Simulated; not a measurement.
# Sr2Zn2B2S8, PBE: a self-consistent calculation at fixed positions

Program: an electronic-structure code (development build), plane waves with its own PAW datasets. The cell is a known structure type with other elements put in, then strained and with its atoms displaced. It was generated, and needn't be a real material.

## Input

Lengths are in Å, energies in eV and positions fractional. Keys for the starting density, mixing and convergence are left out.

```yaml
crystal:
  lattice:
    - [-9.926361, 0.115385, -0.075628]
    - [0.080406, -4.707915, 2.882607]
    - [-0.033554, 4.833753, 3.083223]
  atoms:
    - { symbol: Sr, position: [0.995624, 0.003657, 0.002995] }
    - { symbol: Sr, position: [0.491086, 0.005905, 0.020736] }
    - { symbol: Zn, position: [0.246041, 0.59982, 0.287703] }
    - { symbol: Zn, position: [0.75938, 0.264487, 0.602787] }
    - { symbol: B, position: [0.246339, 0.276615, 0.70732] }
    - { symbol: B, position: [0.747209, 0.719391, 0.294162] }
    - { symbol: S, position: [0.572048, 0.922319, 0.46018] }
    - { symbol: S, position: [0.411945, 0.474223, 0.903839] }
    - { symbol: S, position: [0.928464, 0.896627, 0.452423] }
    - { symbol: S, position: [0.086351, 0.477055, 0.924304] }
    - { symbol: S, position: [0.251337, 0.903363, 0.730456] }
    - { symbol: S, position: [0.758878, 0.703852, 0.915507] }
    - { symbol: S, position: [0.254155, 0.180233, 0.324469] }
    - { symbol: S, position: [0.74076, 0.333204, 0.217991] }
kpoints:
  mp_grid: { grid: [2, 4, 4], shift: [0.5, 0.0, 0.0] }
magnetization:
  spin_polarized: false
scf:
  occupations: { method: methfessel_paxton, width: 0.0255 }
  lower_state_search: "off"
hamiltonian:
  pseudopotentials: { kind: paw }
  xc: pbe
basis:
  ecutwfc: 420
```

## Result

- Free energy: -21264.9047 eV per cell, -1518.9218 eV per atom (its zero depends on the PAW datasets)
- Energy extrapolated to zero smearing: -21264.9048 eV per cell
- Valence electrons: 98
- k-points at the start of the run: 16
- Spin: not polarised

Electrons near each atom are the smooth valence density's integral over a sphere (radii in Å: Sr 1.40, Zn 1.40, B 1.15, S 1.32). The spheres may overlap, only waves up to 11 Å⁻¹ are summed, and the values aren't ionic charges.

| Atom | Electrons |
|---|---|
| Sr 1 | 8.12 |
| Sr 2 | 8.12 |
| Zn 3 | 11.19 |
| Zn 4 | 11.26 |
| B 5 | 2.78 |
| B 6 | 2.74 |
| S 7 | 5.29 |
| S 8 | 5.33 |
| S 9 | 5.33 |
| S 10 | 5.33 |
| S 11 | 5.36 |
| S 12 | 5.35 |
| S 13 | 5.39 |
| S 14 | 5.38 |

Long-wave Fourier components of the smooth valence density, as its integral over the cell times exp(-iG·r), in electrons:

| h k l | d, Å | Re | Im |
|---|---|---|---|
| 1 0 0 | 9.923 | 0.82 | -1.24 |
| 0 0 1 | 5.154 | 3.93 | -4.36 |
| 2 0 0 | 4.962 | -18.6 | 2.02 |
| 0 1 0 | 4.961 | 5.08 | -2.22 |
| 0 1 -1 | 4.767 | -6.34 | 1.51 |
| 1 0 -1 | 4.575 | 6.24 | -7.07 |
| 1 0 1 | 4.572 | -6.13 | -5.45 |
| 1 -1 0 | 4.484 | -8.00 | 5.08 |
| 1 1 0 | 4.392 | 6.82 | 6.40 |
| 1 -1 1 | 4.338 | 14.1 | -0.71 |
| 1 1 -1 | 4.257 | -15.3 | -2.20 |
| 2 0 -1 | 3.576 | 20.0 | -4.03 |
| 2 0 1 | 3.572 | 16.6 | 4.51 |
| 2 -1 0 | 3.555 | 18.3 | -4.75 |

This state isn't known to be the ground state.
